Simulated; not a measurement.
# Pb2O2I2Br, PBE: a self-consistent calculation at fixed positions

Program: an electronic-structure code (development build), plane waves with its own PAW datasets. The cell is a crystal's, with a point defect. It was generated, and needn't be a real material.

## Input

Lengths are in Å, energies in eV and positions fractional. Keys for the starting density, mixing and convergence are left out.

```yaml
crystal:
  lattice:
    - [4.197513, -0.030255, 0.025574]
    - [-0.030255, 4.241636, -0.055231]
    - [0.058587, -0.126526, 9.80337]
  atoms:
    - { symbol: Pb, position: [0.040424, 0.450749, 0.146685] }
    - { symbol: Pb, position: [0.49085, 0.006856, 0.856791] }
    - { symbol: O, position: [0.963887, 0.994381, 0.975434] }
    - { symbol: O, position: [0.501346, 0.489846, 0.99105] }
    - { symbol: I, position: [0.985307, 0.526712, 0.691549] }
    - { symbol: I, position: [0.471387, 0.024483, 0.331737] }
    - { symbol: Br, position: [0.904571, 0.467415, 0.418221] }
kpoints:
  mp_grid: { grid: [4, 4, 2], shift: [0.0, 0.5, 0.0] }
magnetization:
  spin_polarized: false
scf:
  occupations: { method: fermi_dirac }
  lower_state_search: "off"
hamiltonian:
  pseudopotentials: { kind: paw }
  xc: pbe
basis:
  ecutwfc: 420
```

## Result

- Free energy: -42752.8656 eV per cell, -6107.5522 eV per atom (its zero depends on the PAW datasets)
- Energy extrapolated to zero smearing: -42752.7747 eV per cell
- Valence electrons: 81
- k-points at the start of the run: 16
- Spin: not polarised

Electrons near each atom are the smooth valence density's integral over a sphere (radii in Å: Pb 1.40, O 0.95, I 1.40, Br 1.40). The spheres may overlap, only waves up to 11 Å⁻¹ are summed, and the values aren't ionic charges.

| Atom | Electrons |
|---|---|
| Pb 1 | 11.82 |
| Pb 2 | 11.85 |
| O 3 | 5.46 |
| O 4 | 5.45 |
| I 5 | 15.04 |
| I 6 | 15.11 |
| Br 7 | 6.11 |

Long-wave Fourier components of the smooth valence density, as its integral over the cell times exp(-iG·r), in electrons:

| h k l | d, Å | Re | Im |
|---|---|---|---|
| 0 0 1 | 9.800 | 8.42 | -1.08 |
| 0 0 2 | 4.900 | -9.26 | 9.18 |
| 0 1 0 | 4.240 | -3.75 | -4.24 |
| 1 0 0 | 4.197 | 3.26 | -0.44 |
| 0 1 -1 | 3.929 | 8.12 | 3.73 |
| 1 0 1 | 3.875 | -5.27 | 4.34 |
| 0 1 1 | 3.856 | -3.66 | -6.09 |
| 1 0 -1 | 3.842 | 1.57 | -7.95 |
| 0 0 3 | 3.267 | 14.5 | -4.50 |
| 0 1 -2 | 3.248 | -0.41 | -29.8 |
| 1 0 2 | 3.206 | -2.62 | -25.2 |
| 1 0 -2 | 3.169 | -0.70 | 30.6 |
| 0 1 2 | 3.166 | 1.91 | 28.8 |
| 1 -1 0 | 3.004 | -26.6 | -3.20 |

This state isn't known to be the ground state.
